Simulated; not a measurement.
# BaF6Cr, r2SCAN +U: a self-consistent calculation at fixed positions

Program: an electronic-structure code (development build), plane waves with its own PAW datasets. The cell is strained, with displaced atoms. It was generated, and needn't be a real material.

## Input

Lengths are in Å, energies in eV and positions fractional. Keys for the starting density, mixing and convergence are left out.

```yaml
crystal:
  lattice:
    - [3.566631, 2.071499, 2.51464]
    - [-3.639687, 2.259821, 2.4597]
    - [0.126564, -4.315452, 2.47306]
  atoms:
    - { symbol: Ba, position: [0.535469, 0.507975, 0.530203] }
    - { symbol: F, position: [0.244025, 0.875916, 0.265595] }
    - { symbol: F, position: [0.246003, 0.260246, 0.898063] }
    - { symbol: F, position: [0.905672, 0.255956, 0.251039] }
    - { symbol: F, position: [0.731771, 0.044422, 0.760089] }
    - { symbol: F, position: [0.078824, 0.723578, 0.739102] }
    - { symbol: F, position: [0.734574, 0.717671, 0.08589] }
    - { symbol: Cr, position: [0.986683, 0.999051, 0.990519], spin: -1.0 }
kpoints:
  mp_grid: { grid: [4, 4, 4], shift: [0.5, 0.0, 0.5] }
magnetization:
  spin_polarized: true
scf:
  occupations: { method: fermi_dirac }
  lower_state_search: "off"
hamiltonian:
  pseudopotentials: { kind: paw }
  xc: r2scan
  hubbard:
    projectors: all-electron-ortho-atomic
    sites: [{ species: Cr, l: d, u_eff: 2.15 }]
basis:
  ecutwfc: 500
```

## Result

- Free energy: -14213.0338 eV per cell, -1776.6292 eV per atom (its zero depends on the PAW datasets)
- Valence electrons: 66
- Spin: collinear
- Total spin moment of the cell: about -2.0 μB

Electrons near each atom are the smooth valence density's integral over a sphere (radii in Å: Ba 1.40, F 0.96, Cr 1.40). The spheres may overlap, only waves up to 11 Å⁻¹ are summed, and the values aren't ionic charges. The spin moments are the program's own, from other spheres that don't overlap.

| Atom | Electrons | Spin moment, μB |
|---|---|---|
| Ba 1 | 7.28 | 0.00 |
| F 2 | 6.71 | 0.02 |
| F 3 | 6.74 | -0.03 |
| F 4 | 6.78 | 0.01 |
| F 5 | 6.83 | -0.01 |
| F 6 | 6.77 | 0.01 |
| F 7 | 6.74 | -0.01 |
| Cr 8 | 15.52 | -1.52 |

Eigenvalues of the Hubbard occupation matrices (spin up; spin down):

- Cr 8 3d: 0.14 0.14 0.19 0.28 0.29; 0.27 0.31 0.36 0.96 0.97

Long-wave Fourier components of the smooth valence density, as its integral over the cell times exp(-iG·r), in electrons:

| h k l | d, Å | Re | Im |
|---|---|---|---|
| 0 0 1 | 4.874 | 15.3 | 2.30 |
| 0 1 0 | 4.842 | 12.9 | 3.04 |
| 1 0 0 | 4.782 | 15.3 | 2.66 |
| 0 1 -1 | 3.789 | 13.0 | -1.59 |
| 1 0 -1 | 3.621 | 12.8 | 1.76 |
| 1 -1 0 | 3.599 | 12.9 | 1.04 |
| 1 0 1 | 3.238 | 13.1 | 0.99 |
| 1 1 0 | 3.235 | 11.9 | 0.55 |
| 0 1 1 | 3.165 | 12.3 | 0.15 |
| 1 1 -1 | 2.974 | 16.0 | 4.51 |
| 1 -1 1 | 2.965 | 14.4 | 5.34 |
| 1 -1 -1 | 2.831 | 15.8 | -0.92 |
| 1 1 1 | 2.482 | -20.3 | -2.80 |
| 0 0 2 | 2.437 | -5.63 | 1.47 |

This state isn't known to be the ground state.
